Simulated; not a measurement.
# Ti4C2S2, a composed functional: a self-consistent calculation at fixed positions

Program: an electronic-structure code (development build), plane waves with its own PAW datasets. The cell is strained, with displaced atoms. It was generated, and needn't be a real material.

## Input

Lengths are in Å, energies in eV and positions fractional. Keys for the starting density, mixing and convergence are left out.

```yaml
crystal:
  lattice:
    - [1.722548, 2.979368, -0.034342]
    - [-1.606018, 2.912089, 0.001996]
    - [-0.126785, -0.065158, 11.18783]
  atoms:
    - { symbol: Ti, position: [0.315535, 0.296367, 0.122046] }
    - { symbol: Ti, position: [0.621453, 0.671095, 0.603492] }
    - { symbol: Ti, position: [0.300304, 0.254615, 0.404421] }
    - { symbol: Ti, position: [0.685952, 0.640708, 0.899653] }
    - { symbol: C, position: [0.887711, 0.066715, 0.99214] }
    - { symbol: C, position: [0.922303, 0.115846, 0.532709] }
    - { symbol: S, position: [0.663606, 0.725234, 0.232187] }
    - { symbol: S, position: [0.31619, 0.357783, 0.745224] }
kpoints:
  mp_grid: { grid: [6, 6, 2], shift: [0.0, 0.5, 0.0] }
magnetization:
  spin_polarized: false
scf:
  occupations: { method: fermi_dirac, width: 0.0122 }
  lower_state_search: "off"
hamiltonian:
  pseudopotentials: { kind: paw }
  xc: { exchange: r2scan, correlation: pbe }
basis:
  ecutwfc: 500
```

## Result

- Free energy: -12338.9709 eV per cell, -1542.3714 eV per atom (its zero depends on the PAW datasets)
- Energy extrapolated to zero smearing: -12338.9694 eV per cell
- Valence electrons: 68
- k-points at the start of the run: 36
- Spin: not polarised

Electrons near each atom are the smooth valence density's integral over a sphere (radii in Å: Ti 1.40, C 1.06, S 1.32). The spheres may overlap, only waves up to 11 Å⁻¹ are summed, and the values aren't ionic charges.

| Atom | Electrons |
|---|---|
| Ti 1 | 11.38 |
| Ti 2 | 11.59 |
| Ti 3 | 10.86 |
| Ti 4 | 11.13 |
| C 5 | 3.81 |
| C 6 | 4.01 |
| S 7 | 5.88 |
| S 8 | 5.61 |

Long-wave Fourier components of the smooth valence density, as its integral over the cell times exp(-iG·r), in electrons:

| h k l | d, Å | Re | Im |
|---|---|---|---|
| 0 0 1 | 11.185 | -0.54 | 0.29 |
| 0 0 2 | 5.593 | 7.23 | -3.26 |
| 0 0 3 | 3.728 | -3.65 | 3.27 |
| 1 0 0 | 2.946 | -11.5 | 0.75 |
| 1 1 0 | 2.944 | -15.9 | -5.47 |
| 1 0 -1 | 2.867 | 12.2 | 3.61 |
| 1 1 -1 | 2.854 | -8.27 | -3.07 |
| 0 1 0 | 2.848 | -7.91 | -4.14 |
| 1 1 1 | 2.839 | 8.81 | 8.48 |
| 1 0 1 | 2.832 | -9.64 | 2.22 |
| 0 0 4 | 2.796 | -15.0 | 4.76 |
| 0 1 1 | 2.769 | -12.4 | -2.49 |
| 0 1 -1 | 2.751 | 8.87 | 4.87 |
| 1 0 -2 | 2.634 | 3.32 | 0.48 |

This state isn't known to be the ground state.
